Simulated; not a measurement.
# Ba2CsWO6, r2SCAN: a self-consistent calculation at fixed positions

Program: an electronic-structure code (development build), plane waves with its own PAW datasets. The cell is a known structure type with other elements put in, at an estimated volume. It was generated, and needn't be a real material.

## Input

Lengths are in Å, energies in eV and positions fractional. Keys for the starting density, mixing and convergence are left out.

```yaml
crystal:
  lattice:
    - [0.0, 6.215338, 0.0]
    - [6.215338, 0.0, 0.0]
    - [3.107669, 3.107669, -4.397393]
  atoms:
    - { symbol: Ba, position: [0.75, 0.25, 0.5] }
    - { symbol: Ba, position: [0.25, 0.75, 0.5] }
    - { symbol: Cs, position: [0.0, 0.0, 0.0] }
    - { symbol: W, position: [0.5, 0.5, 0.0] }
    - { symbol: O, position: [0.2733, 0.2733, 0.4534] }
    - { symbol: O, position: [0.7267, 0.7267, 0.5466] }
    - { symbol: O, position: [0.2793, 0.26188, 0.0] }
    - { symbol: O, position: [0.26188, 0.7207, 0.0] }
    - { symbol: O, position: [0.7207, 0.73812, 0.0] }
    - { symbol: O, position: [0.73812, 0.2793, 0.0] }
kpoints:
  mp_grid: { grid: [4, 4, 4], shift: [0.0, 0.0, 0.0] }
magnetization:
  spin_polarized: false
scf:
  occupations: { method: fermi_dirac }
  lower_state_search: "off"
hamiltonian:
  pseudopotentials: { kind: paw }
  xc: r2scan
basis:
  ecutwfc: 500
```

## Result

- Free energy: -31428.6079 eV per cell, -3142.8608 eV per atom (its zero depends on the PAW datasets)
- Energy extrapolated to zero smearing: -31428.5579 eV per cell
- Valence electrons: 79
- k-points at the start of the run: 14
- Spin: not polarised

Electrons near each atom are the smooth valence density's integral over a sphere (radii in Å: Ba 1.40, Cs 1.40, W 1.40, O 0.95). The spheres may overlap, only waves up to 11 Å⁻¹ are summed, and the values aren't ionic charges.

| Atom | Electrons |
|---|---|
| Ba 1 | 7.27 |
| Ba 2 | 7.27 |
| Cs 3 | 6.96 |
| W 4 | 12.74 |
| O 5 | 5.67 |
| O 6 | 5.67 |
| O 7 | 5.66 |
| O 8 | 5.66 |
| O 9 | 5.66 |
| O 10 | 5.66 |

Long-wave Fourier components of the smooth valence density, as its integral over the cell times exp(-iG·r), in electrons:

| h k l | d, Å | Re | Im |
|---|---|---|---|
| 0 1 0 | 5.076 | -9.04 | 0.00 |
| 0 1 1 | 5.076 | -9.04 | 0.00 |
| 1 0 0 | 5.076 | -9.04 | 0.00 |
| 1 0 1 | 5.076 | -9.04 | 0.00 |
| 0 0 1 | 4.397 | 14.9 | 0.00 |
| 1 1 1 | 4.395 | 14.7 | 0.00 |
| 1 -1 0 | 4.395 | 14.7 | 0.00 |
| 1 1 0 | 3.108 | 9.14 | 0.00 |
| 1 1 2 | 3.108 | 9.14 | 0.00 |
| 1 -1 1 | 3.108 | 9.14 | 0.00 |
| 1 -1 -1 | 3.108 | 9.14 | 0.00 |
| 0 2 1 | 3.108 | 9.23 | 0.00 |
| 2 0 1 | 3.108 | 9.23 | 0.00 |
| 0 1 2 | 2.651 | -2.46 | 0.00 |

This state isn't known to be the ground state.
